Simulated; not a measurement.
# La2Co2F3Se2, PBEsol: a self-consistent calculation at fixed positions

Program: an electronic-structure code (development build), plane waves with its own PAW datasets. The cell is a known structure type with other elements put in, at an estimated volume. It was generated, and needn't be a real material.

## Input

Lengths are in Å, energies in eV and positions fractional. Keys for the starting density, mixing and convergence are left out.

```yaml
crystal:
  lattice:
    - [0.0, 4.14843861, 0.0]
    - [4.14843861, 0.0, 0.0]
    - [2.0742188, 2.0742188, -9.39016032]
  atoms:
    - { symbol: La, position: [0.68344, 0.68344, 0.63312] }
    - { symbol: La, position: [0.31656, 0.31656, 0.36688] }
    - { symbol: Co, position: [0.0, 0.5, 0.0] }
    - { symbol: Co, position: [0.5, 0.0, 0.0] }
    - { symbol: F, position: [0.25, 0.75, 0.5] }
    - { symbol: F, position: [0.75, 0.25, 0.5] }
    - { symbol: F, position: [0.5, 0.5, 0.0] }
    - { symbol: Se, position: [0.09516, 0.09516, 0.80968] }
    - { symbol: Se, position: [0.90484, 0.90484, 0.19032] }
kpoints:
  mp_grid: { grid: [5, 5, 2], shift: [0.5, 0.5, 0.5] }
magnetization:
  spin_polarized: false
scf:
  occupations: { method: fermi_dirac }
  lower_state_search: "off"
hamiltonian:
  pseudopotentials: { kind: paw }
  xc: pbesol
basis:
  ecutwfc: 420
```

## Result

- Free energy: -35763.5445 eV per cell, -3973.7272 eV per atom (its zero depends on the PAW datasets)
- Energy extrapolated to zero smearing: -35763.3050 eV per cell
- Valence electrons: 109
- k-points at the start of the run: 15
- Spin: not polarised

Electrons near each atom are the smooth valence density's integral over a sphere (radii in Å: La 1.40, Co 1.39, F 0.96, Se 1.40). The spheres may overlap, only waves up to 11 Å⁻¹ are summed, and the values aren't ionic charges.

| Atom | Electrons |
|---|---|
| La 1 | 8.18 |
| La 2 | 8.18 |
| Co 3 | 16.38 |
| Co 4 | 16.38 |
| F 5 | 6.74 |
| F 6 | 6.74 |
| F 7 | 6.70 |
| Se 8 | 15.01 |
| Se 9 | 15.01 |

Long-wave Fourier components of the smooth valence density, as its integral over the cell times exp(-iG·r), in electrons:

| h k l | d, Å | Re | Im |
|---|---|---|---|
| 0 0 1 | 9.390 | 24.3 | 0.00 |
| 0 0 2 | 4.695 | 27.2 | 0.00 |
| 0 1 0 | 4.051 | 10.3 | 0.00 |
| 0 1 1 | 4.051 | 10.3 | 0.00 |
| 1 0 0 | 4.051 | 10.3 | 0.00 |
| 1 0 1 | 4.051 | 10.3 | 0.00 |
| 0 1 2 | 3.458 | -1.62 | 0.00 |
| 0 1 -1 | 3.458 | -1.62 | 0.00 |
| 1 0 2 | 3.458 | -1.62 | 0.00 |
| 1 0 -1 | 3.458 | -1.62 | 0.00 |
| 0 0 3 | 3.130 | 6.99 | 0.00 |
| 1 1 1 | 2.933 | -1.26 | 0.00 |
| 1 -1 0 | 2.933 | -1.26 | 0.00 |
| 1 1 2 | 2.800 | -5.97 | 0.00 |

This state isn't known to be the ground state.
